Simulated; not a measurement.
# S4TlAl2Se, r2SCAN: a self-consistent calculation at fixed positions

Program: an electronic-structure code (development build), plane waves with its own PAW datasets. The cell is a crystal's, with a point defect. It was generated, and needn't be a real material.

## Input

Lengths are in Å, energies in eV and positions fractional. Keys for the starting density, mixing and convergence are left out.

```yaml
crystal:
  lattice:
    - [0.104006, 5.88902, 0.005423]
    - [5.806153, 0.104006, -0.048295]
    - [2.999868, 2.991483, -5.35674]
  atoms:
    - { symbol: S, position: [0.398365, 0.42494, 0.707476] }
    - { symbol: S, position: [0.668868, 0.130762, 0.220497] }
    - { symbol: S, position: [0.983638, 0.877672, 0.718959] }
    - { symbol: S, position: [0.080479, 0.636371, 0.275457] }
    - { symbol: Tl, position: [0.523349, 0.473006, 0.0107] }
    - { symbol: Al, position: [0.725215, 0.257034, 0.500208] }
    - { symbol: Al, position: [0.952251, 0.988195, 0.007598] }
    - { symbol: Se, position: [0.023419, 0.624408, 0.019703] }
kpoints:
  mp_grid: { grid: [4, 4, 4], shift: [0.0, 0.5, 0.0] }
magnetization:
  spin_polarized: false
scf:
  occupations: { method: fermi_dirac }
  lower_state_search: "off"
hamiltonian:
  pseudopotentials: { kind: paw }
  xc: r2scan
basis:
  ecutwfc: 500
```

## Result

- Free energy: -21636.3917 eV per cell, -2704.5490 eV per atom (its zero depends on the PAW datasets)
- Energy extrapolated to zero smearing: -21636.3227 eV per cell
- Valence electrons: 59
- k-points at the start of the run: 32
- Spin: not polarised

Electrons near each atom are the smooth valence density's integral over a sphere (radii in Å: S 1.32, Tl 1.40, Al 1.40, Se 1.40). The spheres may overlap, only waves up to 11 Å⁻¹ are summed, and the values aren't ionic charges.

| Atom | Electrons |
|---|---|
| S 1 | 5.28 |
| S 2 | 5.65 |
| S 3 | 5.63 |
| S 4 | 5.78 |
| Tl 5 | 11.50 |
| Al 6 | 1.96 |
| Al 7 | 2.75 |
| Se 8 | 16.25 |

Long-wave Fourier components of the smooth valence density, as its integral over the cell times exp(-iG·r), in electrons:

| h k l | d, Å | Re | Im |
|---|---|---|---|
| 0 0 1 | 5.335 | 22.0 | -2.63 |
| 1 0 0 | 5.159 | 7.34 | 1.01 |
| 1 0 1 | 5.149 | 8.10 | -1.80 |
| 0 1 1 | 5.134 | -16.4 | 9.34 |
| 0 1 0 | 5.062 | -18.8 | 7.80 |
| 1 1 1 | 4.208 | 3.13 | 13.4 |
| 1 -1 0 | 4.061 | -2.11 | -12.3 |
| 1 1 2 | 3.321 | 3.46 | -2.14 |
| 1 1 0 | 3.287 | 5.50 | 20.5 |
| 1 -1 -1 | 3.252 | -2.27 | -19.8 |
| 1 -1 1 | 3.211 | -2.26 | 3.08 |
| 0 1 2 | 3.055 | -13.5 | 7.36 |
| 1 0 -1 | 3.047 | 1.53 | 1.71 |
| 1 0 2 | 3.041 | 2.86 | -0.37 |

This state isn't known to be the ground state.
